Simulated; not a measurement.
# Pr2Si4Fe3, r2SCAN: a self-consistent calculation at fixed positions

Program: an electronic-structure code (development build), plane waves with its own PAW datasets. The cell is a crystal's, with a point defect. It was generated, and needn't be a real material.

## Input

Lengths are in Å, energies in eV and positions fractional. Keys for the starting density, mixing and convergence are left out.

```yaml
crystal:
  lattice:
    - [-1.988069, 2.001067, 4.971614]
    - [3.977934, 0.008135, -0.002542]
    - [0.01627, 7.982395, 0.015297]
  atoms:
    - { symbol: Pr, position: [0.007754, 0.979622, 0.010881] }
    - { symbol: Pr, position: [0.028771, 0.01619, 0.496398] }
    - { symbol: Si, position: [0.733874, 0.415054, 0.307293] }
    - { symbol: Si, position: [0.745195, 0.408267, 0.808987] }
    - { symbol: Si, position: [0.278332, 0.658616, 0.178675] }
    - { symbol: Si, position: [0.268335, 0.614933, 0.683565] }
    - { symbol: Fe, position: [0.489141, 0.241438, 0.624206] }
    - { symbol: Fe, position: [0.497795, 0.224635, 0.107866] }
    - { symbol: Fe, position: [0.50832, 0.728836, 0.875469] }
kpoints:
  mp_grid: { grid: [4, 5, 3], shift: [0.5, 0.0, 0.0] }
magnetization:
  spin_polarized: false
scf:
  occupations: { method: fermi_dirac, width: 0.0566 }
  lower_state_search: standard
hamiltonian:
  pseudopotentials: { kind: paw }
  xc: r2scan
basis:
  ecutwfc: 500
```

## Result

- Free energy: -29910.7326 eV per cell, -3323.4147 eV per atom (its zero depends on the PAW datasets)
- Energy extrapolated to zero smearing: -29910.6015 eV per cell
- Valence electrons: 90
- k-points at the start of the run: 30
- Spin: not polarised

Electrons near each atom are the smooth valence density's integral over a sphere (radii in Å: Pr 1.40, Si 1.40, Fe 1.40). The spheres may overlap, only waves up to 11 Å⁻¹ are summed, and the values aren't ionic charges.

| Atom | Electrons |
|---|---|
| Pr 1 | 10.43 |
| Pr 2 | 10.39 |
| Si 3 | 3.34 |
| Si 4 | 3.91 |
| Si 5 | 3.77 |
| Si 6 | 3.68 |
| Fe 7 | 16.02 |
| Fe 8 | 16.18 |
| Fe 9 | 16.18 |

Long-wave Fourier components of the smooth valence density, as its integral over the cell times exp(-iG·r), in electrons:

| h k l | d, Å | Re | Im |
|---|---|---|---|
| 0 0 1 | 7.397 | 11.8 | 10.8 |
| 1 0 1 | 5.106 | -10.9 | -9.30 |
| 1 0 0 | 4.966 | -25.1 | -2.50 |
| 1 0 2 | 3.708 | 5.04 | 9.95 |
| 0 0 2 | 3.699 | 12.4 | -13.5 |
| 1 -1 0 | 3.694 | 11.1 | -15.2 |
| 0 1 0 | 3.691 | 10.1 | -11.6 |
| 1 0 -1 | 3.551 | -9.62 | 12.0 |
| 0 1 1 | 3.510 | -7.37 | 6.85 |
| 1 -1 1 | 3.501 | -8.27 | 9.61 |
| 1 -1 -1 | 3.139 | 7.35 | 4.59 |
| 0 1 -1 | 3.128 | 6.84 | 11.7 |
| 0 1 2 | 2.823 | -18.9 | -6.85 |
| 1 -1 2 | 2.812 | -19.9 | 0.01 |

This state isn't known to be the ground state.
